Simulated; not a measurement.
# Cu2As2O7, a composed functional: a self-consistent calculation at fixed positions

Program: an electronic-structure code (development build), plane waves with its own PAW datasets. The cell is a slab in vacuum. It was generated, and needn't be a real material.

## Input

Lengths are in Å, energies in eV and positions fractional. Keys for the starting density, mixing and convergence are left out.

```yaml
crystal:
  lattice:
    - [4.939125, 0.0, 0.0]
    - [1.273808, -5.397291, 0.0]
    - [0.0, 0.0, 21.61397655]
  atoms:
    - { symbol: Cu, position: [0.639135, 0.580409, 0.4870555], spin: 1.0 }
    - { symbol: Cu, position: [0.738308, 0.137502, 0.57973336], spin: 1.0 }
    - { symbol: As, position: [0.189612, 0.120479, 0.46076935], spin: 0.0 }
    - { symbol: As, position: [0.172551, 0.589748, 0.60673595], spin: 0.0 }
    - { symbol: O, position: [0.040013, 0.975711, 0.4080779], spin: 0.0 }
    - { symbol: O, position: [0.925281, 0.287968, 0.50796606], spin: 0.0 }
    - { symbol: O, position: [0.467497, 0.434451, 0.56051967], spin: 0.0 }
    - { symbol: O, position: [0.455161, 0.947776, 0.50807196], spin: 0.0 }
    - { symbol: O, position: [0.718215, 0.604455, 0.39326405], spin: 0.0 }
    - { symbol: O, position: [0.941061, 0.783293, 0.56348197], spin: 0.0 }
    - { symbol: O, position: [0.354316, 0.341391, 0.42545846], spin: 0.0 }
kpoints:
  mp_grid: { grid: [4, 4, 1], shift: [0.0, 0.5, 0.0] }
magnetization:
  spin_polarized: true
scf:
  occupations: { method: fermi_dirac }
hamiltonian:
  pseudopotentials: { kind: paw }
  xc: { exchange: { slater: 0.36, pbe: 0.64 }, correlation: lyp }
efield:
  axis: 3
  dipole_correction: true
basis:
  ecutwfc: 420
```

## Result

- Free energy: -26716.1092 eV per cell, -2428.7372 eV per atom (its zero depends on the PAW datasets)
- Energy extrapolated to zero smearing: -26716.0018 eV per cell
- Valence electrons: 110
- k-points at the start of the run: 8
- Spin: collinear
- Total spin moment of the cell: about 3.9 μB

Electrons near each atom are the smooth valence density's integral over a sphere (radii in Å: Cu 1.40, As 1.40, O 0.95). The spheres may overlap, only waves up to 11 Å⁻¹ are summed, and the values aren't ionic charges. The spin moments are the program's own, from other spheres that don't overlap.

| Atom | Electrons | Spin moment, μB |
|---|---|---|
| Cu 1 | 18.50 | 0.65 |
| Cu 2 | 18.53 | 0.18 |
| As 3 | 16.15 | -0.01 |
| As 4 | 14.86 | 0.00 |
| O 5 | 5.57 | 0.29 |
| O 6 | 5.72 | 0.14 |
| O 7 | 5.66 | 0.05 |
| O 8 | 5.63 | 0.14 |
| O 9 | 5.08 | 1.52 |
| O 10 | 5.70 | 0.01 |
| O 11 | 5.45 | 0.50 |

Long-wave Fourier components of the smooth valence density, as its integral over the cell times exp(-iG·r), in electrons:

| h k l | d, Å | Re | Im |
|---|---|---|---|
| 0 0 1 | 21.614 | -99.3 | 8.46 |
| 0 0 2 | 10.807 | 71.3 | -13.3 |
| 0 0 3 | 7.205 | -36.1 | 12.6 |
| 0 0 4 | 5.404 | 5.34 | -6.86 |
| 0 1 0 | 5.397 | -7.14 | -7.56 |
| 0 1 1 | 5.237 | 5.64 | 5.15 |
| 0 1 -1 | 5.237 | 5.81 | 10.4 |
| 0 1 2 | 4.829 | -2.49 | -4.21 |
| 0 1 -2 | 4.829 | -2.55 | -11.3 |
| 1 0 0 | 4.807 | -1.37 | 8.63 |
| 1 0 1 | 4.692 | 0.01 | -6.79 |
| 1 0 -1 | 4.692 | 5.75 | -10.7 |
| 1 0 2 | 4.392 | 0.49 | 5.98 |
| 1 0 -2 | 4.392 | -13.8 | 11.6 |

This state isn't known to be the ground state.
